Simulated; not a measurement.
# Ge2YAl2, a composed functional: a self-consistent calculation at fixed positions

Program: an electronic-structure code (development build), plane waves with its own PAW datasets. The cell is a crystal's, with a point defect. It was generated, and needn't be a real material.

## Input

Lengths are in Å, energies in eV and positions fractional. Keys for the starting density, mixing and convergence are left out.

```yaml
crystal:
  lattice:
    - [4.317394, 0.111243, -0.064999]
    - [-2.062357, 3.601895, 0.112328]
    - [-0.103551, 0.146848, 6.707688]
  atoms:
    - { symbol: Ge, position: [0.986789, 0.989667, 0.998389] }
    - { symbol: "Y", position: [0.333881, 0.68844, 0.264132] }
    - { symbol: Ge, position: [0.669536, 0.329584, 0.749811] }
    - { symbol: Al, position: [0.338761, 0.645858, 0.643613] }
    - { symbol: Al, position: [0.686404, 0.362619, 0.356311] }
kpoints:
  mp_grid: { grid: [3, 3, 2], shift: [0, 0, 0] }
magnetization:
  spin_polarized: false
scf:
  occupations: { method: fermi_dirac, width: 0.02 }
hamiltonian:
  pseudopotentials: { kind: paw }
  xc:
    exchange: pbe
    correlation: pbe
    exx: { coeff: 0.444, omega: 0.243 }
basis:
  ecutwfc: 420
```

## Result

The hybrid ran on the mesh above. Its free energy and density were then corrected to a 5×5×3 mesh, by adding the change that a PBE run showed between the two meshes.

- Free energy: -13518.5846 eV per cell, -2703.7169 eV per atom (its zero depends on the PAW datasets)
- Valence electrons: 45
- k-points at the start of the run: 10
- Spin: not polarised

Electrons near each atom are the smooth valence density's integral over a sphere (radii in Å: Ge 1.40, Y 1.40, Al 1.40). The spheres may overlap, only waves up to 11 Å⁻¹ are summed, and the values aren't ionic charges.

| Atom | Electrons |
|---|---|
| Ge 1 | 12.68 |
| Y 2 | 9.24 |
| Ge 3 | 12.88 |
| Al 4 | 2.18 |
| Al 5 | 2.36 |

Long-wave Fourier components of the smooth valence density, as its integral over the cell times exp(-iG·r), in electrons:

| h k l | d, Å | Re | Im |
|---|---|---|---|
| 0 0 1 | 6.700 | 9.21 | 3.67 |
| 1 0 0 | 3.802 | 1.25 | 4.78 |
| 0 1 0 | 3.651 | 1.98 | -2.77 |
| 1 -1 0 | 3.629 | 0.35 | -3.81 |
| 0 0 2 | 3.350 | -6.09 | 1.22 |
| 1 0 -1 | 3.314 | 23.8 | 3.25 |
| 1 0 1 | 3.300 | -2.14 | -0.71 |
| 0 1 1 | 3.268 | 24.1 | -2.39 |
| 1 -1 -1 | 3.259 | -1.33 | 1.50 |
| 0 1 -1 | 3.147 | -2.48 | 2.71 |
| 1 -1 1 | 3.127 | 22.2 | -2.09 |
| 0 1 2 | 2.526 | 13.8 | 4.27 |
| 1 -1 -2 | 2.525 | 16.2 | 4.50 |
| 1 0 -2 | 2.520 | 14.4 | -3.19 |

This state isn't known to be the ground state.
